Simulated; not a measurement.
# Ce2Cl2O4C4, PBE: a self-consistent calculation at fixed positions

Program: an electronic-structure code (development build), plane waves with its own PAW datasets. The cell is disordered. It was generated, and needn't be a real material.

## Input

Lengths are in Å, energies in eV and positions fractional. Keys for the starting density, mixing and convergence are left out.

```yaml
crystal:
  lattice:
    - [5.331519, -1.431413, -0.671403]
    - [0.75603, 4.806899, 0.052411]
    - [1.474836, -0.297094, 5.768363]
  atoms:
    - { symbol: Ce, position: [0.307515, 0.631962, 0.205393] }
    - { symbol: Ce, position: [0.630818, 0.170755, 0.836559] }
    - { symbol: Cl, position: [0.614627, 0.668878, 0.567287] }
    - { symbol: Cl, position: [0.261402, 0.172852, 0.530456] }
    - { symbol: O, position: [0.026377, 0.067744, 0.134841] }
    - { symbol: O, position: [0.545863, 0.123876, 0.290526] }
    - { symbol: C, position: [0.979586, 0.63374, 0.593448] }
    - { symbol: C, position: [0.808319, 0.492666, 0.288544] }
    - { symbol: O, position: [0.008389, 0.54639, 0.888898] }
    - { symbol: O, position: [0.787608, 0.798233, 0.110536] }
    - { symbol: C, position: [0.920271, 0.181378, 0.423572] }
    - { symbol: C, position: [0.053867, 0.925634, 0.845964] }
kpoints:
  mp_grid: { grid: [4, 4, 3], shift: [0.0, 0.0, 0.5] }
magnetization:
  spin_polarized: false
scf:
  occupations: { method: fermi_dirac }
  lower_state_search: "off"
hamiltonian:
  pseudopotentials: { kind: paw }
  xc: pbe
basis:
  ecutwfc: 420
```

## Result

- Free energy: -18561.8283 eV per cell, -1546.8190 eV per atom (its zero depends on the PAW datasets)
- Energy extrapolated to zero smearing: -18561.5621 eV per cell
- Valence electrons: 78
- k-points at the start of the run: 26
- Spin: not polarised

Electrons near each atom are the smooth valence density's integral over a sphere (radii in Å: Ce 1.40, Cl 1.28, O 0.95, C 1.06). The spheres may overlap, only waves up to 11 Å⁻¹ are summed, and the values aren't ionic charges.

| Atom | Electrons |
|---|---|
| Ce 1 | 9.24 |
| Ce 2 | 9.25 |
| Cl 3 | 6.34 |
| Cl 4 | 6.33 |
| O 5 | 5.47 |
| O 6 | 5.48 |
| C 7 | 3.30 |
| C 8 | 3.33 |
| O 9 | 5.48 |
| O 10 | 5.46 |
| C 11 | 3.31 |
| C 12 | 3.29 |

Long-wave Fourier components of the smooth valence density, as its integral over the cell times exp(-iG·r), in electrons:

| h k l | d, Å | Re | Im |
|---|---|---|---|
| 0 0 1 | 5.908 | 2.15 | -7.18 |
| 1 0 0 | 5.479 | 3.99 | 6.05 |
| 0 1 0 | 4.838 | 2.41 | 0.18 |
| 1 0 1 | 4.316 | 3.34 | 4.69 |
| 1 -1 0 | 3.837 | -1.58 | -2.59 |
| 1 0 -1 | 3.773 | 8.73 | 0.36 |
| 0 1 1 | 3.769 | 4.59 | 2.71 |
| 0 1 -1 | 3.718 | 0.30 | 5.66 |
| 1 1 0 | 3.447 | -2.67 | 5.45 |
| 1 -1 1 | 3.347 | 3.29 | -2.20 |
| 1 1 1 | 3.108 | 2.13 | 4.23 |
| 1 -1 -1 | 3.103 | -8.84 | 4.45 |
| 0 0 2 | 2.954 | -3.98 | -1.67 |
| 1 1 -1 | 2.862 | 4.63 | 10.6 |

This state isn't known to be the ground state.
